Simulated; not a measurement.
# Ho2Si2Sm2, PBE: a self-consistent calculation at fixed positions

Program: an electronic-structure code (development build), plane waves with its own PAW datasets. The cell is a known structure type with other elements put in, then strained and with its atoms displaced. It was generated, and needn't be a real material.

## Input

Lengths are in Å, energies in eV and positions fractional. Keys for the starting density, mixing and convergence are left out.

```yaml
crystal:
  lattice:
    - [0.00985, 4.376918, 0.053473]
    - [4.273546, 0.00985, -0.050169]
    - [2.233429, 2.095612, -7.663417]
  atoms:
    - { symbol: Ho, position: [0.516125, 0.990585, 0.992129] }
    - { symbol: Ho, position: [0.986474, 0.486752, 0.010325] }
    - { symbol: Si, position: [0.144604, 0.103458, 0.754383] }
    - { symbol: Si, position: [0.876709, 0.896802, 0.226688] }
    - { symbol: Sm, position: [0.28232, 0.317662, 0.36759] }
    - { symbol: Sm, position: [0.676722, 0.693319, 0.652496] }
kpoints:
  mp_grid: { grid: [4, 5, 3], shift: [0.5, 0.5, 0.0] }
magnetization:
  spin_polarized: false
scf:
  occupations: { method: fermi_dirac }
  lower_state_search: "off"
hamiltonian:
  pseudopotentials: { kind: paw }
  xc: pbe
basis:
  ecutwfc: 420
```

## Result

- Free energy: -40388.1118 eV per cell, -6731.3520 eV per atom (its zero depends on the PAW datasets)
- Energy extrapolated to zero smearing: -40386.8027 eV per cell
- Valence electrons: 82
- k-points at the start of the run: 30
- Spin: not polarised

Electrons near each atom are the smooth valence density's integral over a sphere (radii in Å: Ho 1.40, Si 1.40, Sm 1.40). The spheres may overlap, only waves up to 11 Å⁻¹ are summed, and the values aren't ionic charges.

| Atom | Electrons |
|---|---|
| Ho 1 | 19.25 |
| Ho 2 | 19.28 |
| Si 3 | 3.40 |
| Si 4 | 3.44 |
| Sm 5 | 13.69 |
| Sm 6 | 13.71 |

Long-wave Fourier components of the smooth valence density, as its integral over the cell times exp(-iG·r), in electrons:

| h k l | d, Å | Re | Im |
|---|---|---|---|
| 0 0 1 | 7.662 | 21.5 | 0.87 |
| 1 0 0 | 4.236 | -4.31 | 1.92 |
| 1 0 1 | 4.180 | -8.41 | 0.36 |
| 0 1 1 | 4.141 | -7.95 | 2.72 |
| 0 1 0 | 4.090 | -4.98 | -0.12 |
| 0 0 2 | 3.831 | 22.7 | -0.41 |
| 1 0 -1 | 3.365 | 15.7 | 8.15 |
| 0 1 2 | 3.316 | 16.3 | -0.31 |
| 1 0 2 | 3.283 | 17.2 | -0.64 |
| 0 1 -1 | 3.240 | 16.6 | -1.35 |
| 1 1 1 | 3.065 | -7.71 | -1.00 |
| 1 -1 0 | 3.049 | -7.68 | 4.85 |
| 1 -1 -1 | 2.867 | -37.0 | -0.55 |
| 1 1 0 | 2.846 | -38.0 | -2.80 |

This state isn't known to be the ground state.
